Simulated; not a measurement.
# Pt4Gd2Sn2, a composed functional: a self-consistent calculation at fixed positions

Program: an electronic-structure code (development build), plane waves with its own PAW datasets. The cell is a slab in vacuum. It was generated, and needn't be a real material.

## Input

Lengths are in Å, energies in eV and positions fractional. Keys for the starting density, mixing and convergence are left out.

```yaml
crystal:
  lattice:
    - [4.563911, 0.0, 0.0]
    - [2.221851, 4.096385, 0.0]
    - [0.0, 0.0, 24.62260673]
  atoms:
    - { symbol: Pt, position: [0.379697, 0.298916, 0.41116607] }
    - { symbol: Pt, position: [0.66163, 0.63363, 0.59235641] }
    - { symbol: Pt, position: [0.330834, 0.326277, 0.53438937] }
    - { symbol: Pt, position: [0.607452, 0.697059, 0.34521122] }
    - { symbol: Gd, position: [0.295847, 0.32784, 0.65478879] }
    - { symbol: Gd, position: [0.690635, 0.637469, 0.47462425] }
    - { symbol: Sn, position: [0.962216, 0.019175, 0.56137904] }
    - { symbol: Sn, position: [0.009442, 0.009689, 0.38442374] }
kpoints:
  mp_grid: { grid: [5, 5, 1], shift: [0.0, 0.0, 0.0] }
magnetization:
  spin_polarized: false
scf:
  occupations: { method: fermi_dirac }
  lower_state_search: "off"
hamiltonian:
  pseudopotentials: { kind: paw }
  xc: { exchange: { slater: 0.64, rpbe: 0.36 }, correlation: pbe }
efield:
  axis: 3
  dipole_correction: true
basis:
  ecutwfc: 420
```

## Result

- Free energy: -79266.9011 eV per cell, -9908.3626 eV per atom (its zero depends on the PAW datasets)
- Energy extrapolated to zero smearing: -79265.9591 eV per cell
- Valence electrons: 136
- k-points at the start of the run: 13
- Spin: not polarised

Electrons near each atom are the smooth valence density's integral over a sphere (radii in Å: Pt 1.40, Gd 1.40, Sn 1.40). The spheres may overlap, only waves up to 11 Å⁻¹ are summed, and the values aren't ionic charges.

| Atom | Electrons |
|---|---|
| Pt 1 | 16.92 |
| Pt 2 | 16.99 |
| Pt 3 | 17.01 |
| Pt 4 | 16.77 |
| Gd 5 | 15.81 |
| Gd 6 | 15.85 |
| Sn 7 | 12.38 |
| Sn 8 | 12.31 |

Long-wave Fourier components of the smooth valence density, as the integral over the cell of the density times exp(-iG·r), in electrons:

| h k l | d, Å | Re | Im |
|---|---|---|---|
| 0 0 1 | 24.623 | -108 | -2.73 |
| 0 0 2 | 12.311 | 45.5 | 1.87 |
| 0 0 3 | 8.207 | 11.1 | 3.70 |
| 0 0 4 | 6.156 | -32.3 | -11.5 |
| 0 0 5 | 4.925 | 20.9 | 17.2 |
| 0 0 6 | 4.104 | -1.23 | -17.6 |
| 0 1 0 | 4.096 | -18.4 | -5.43 |
| 0 1 1 | 4.041 | 26.3 | -1.75 |
| 0 1 -1 | 4.041 | 2.94 | 12.4 |
| 1 0 0 | 4.012 | -22.7 | 0.31 |
| 1 1 0 | 3.962 | -16.8 | -4.61 |
| 1 0 1 | 3.960 | 25.6 | 1.71 |
| 1 0 -1 | 3.960 | 7.83 | -4.94 |
| 1 1 1 | 3.912 | 2.71 | -3.58 |

This state isn't known to be the ground state. Spin polarisation was switched off, and a magnetic state may lie much lower.
